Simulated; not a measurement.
# Sn4O2F2Br2, PBE: a self-consistent calculation at fixed positions

Program: an electronic-structure code (development build), plane waves with its own PAW datasets. The cell is a known structure type with other elements put in, then strained and with its atoms displaced. It was generated, and needn't be a real material.

## Input

Lengths are in Å, energies in eV and positions fractional. Keys for the starting density, mixing and convergence are left out.

```yaml
crystal:
  lattice:
    - [-5.626729, -0.010497, 0.124418]
    - [-0.010497, -5.60798, 0.018586]
    - [-0.131131, 2.783617, 5.996439]
  atoms:
    - { symbol: Sn, position: [0.793408, 0.900685, 0.283294] }
    - { symbol: Sn, position: [0.216066, 0.376744, 0.297268] }
    - { symbol: Sn, position: [0.754123, 0.599379, 0.710145] }
    - { symbol: Sn, position: [0.227385, 0.102229, 0.705054] }
    - { symbol: O, position: [0.01137, 0.235225, 0.472492] }
    - { symbol: O, position: [0.988409, 0.746468, 0.477649] }
    - { symbol: F, position: [0.496618, 0.299523, 0.504879] }
    - { symbol: F, position: [0.507567, 0.731855, 0.494182] }
    - { symbol: Br, position: [0.776387, 0.246577, 0.991295] }
    - { symbol: Br, position: [0.23204, 0.74799, 0.003207] }
kpoints:
  mp_grid: { grid: [3, 4, 3], shift: [0.5, 0.0, 0.5] }
magnetization:
  spin_polarized: false
scf:
  occupations: { method: fermi_dirac, width: 0.0181 }
  lower_state_search: "off"
hamiltonian:
  pseudopotentials: { kind: paw }
  xc: pbe
basis:
  ecutwfc: 420
```

## Result

- Free energy: -32417.6887 eV per cell, -3241.7689 eV per atom (its zero depends on the PAW datasets)
- Energy extrapolated to zero smearing: -32417.6887 eV per cell
- Valence electrons: 96
- k-points at the start of the run: 19
- Spin: not polarised

Electrons near each atom are the smooth valence density's integral over a sphere (radii in Å: Sn 1.40, O 0.95, F 0.96, Br 1.40). The spheres may overlap, only waves up to 11 Å⁻¹ are summed, and the values aren't ionic charges.

| Atom | Electrons |
|---|---|
| Sn 1 | 12.15 |
| Sn 2 | 12.28 |
| Sn 3 | 12.02 |
| Sn 4 | 11.98 |
| O 5 | 5.73 |
| O 6 | 5.64 |
| F 7 | 6.71 |
| F 8 | 6.69 |
| Br 9 | 6.09 |
| Br 10 | 6.10 |

Long-wave Fourier components of the smooth valence density, as its integral over the cell times exp(-iG·r), in electrons:

| h k l | d, Å | Re | Im |
|---|---|---|---|
| 0 0 1 | 6.001 | -24.9 | -1.75 |
| 1 0 0 | 5.622 | 6.98 | 0.08 |
| 0 1 0 | 5.093 | -1.33 | -1.09 |
| 0 1 -1 | 5.068 | 2.91 | 2.27 |
| 1 0 1 | 4.198 | 1.15 | -3.65 |
| 1 0 -1 | 4.014 | 2.04 | 5.39 |
| 1 1 0 | 3.817 | -12.1 | -2.03 |
| 1 -1 1 | 3.794 | 10.2 | -0.37 |
| 1 1 -1 | 3.735 | -16.9 | -0.08 |
| 1 -1 0 | 3.734 | 20.8 | -0.01 |
| 0 1 1 | 3.267 | 1.94 | -0.58 |
| 0 1 -2 | 3.247 | -3.97 | 1.52 |
| 0 0 2 | 3.001 | -2.99 | 2.61 |
| 1 1 1 | 2.873 | 31.7 | 1.74 |

This state isn't known to be the ground state.
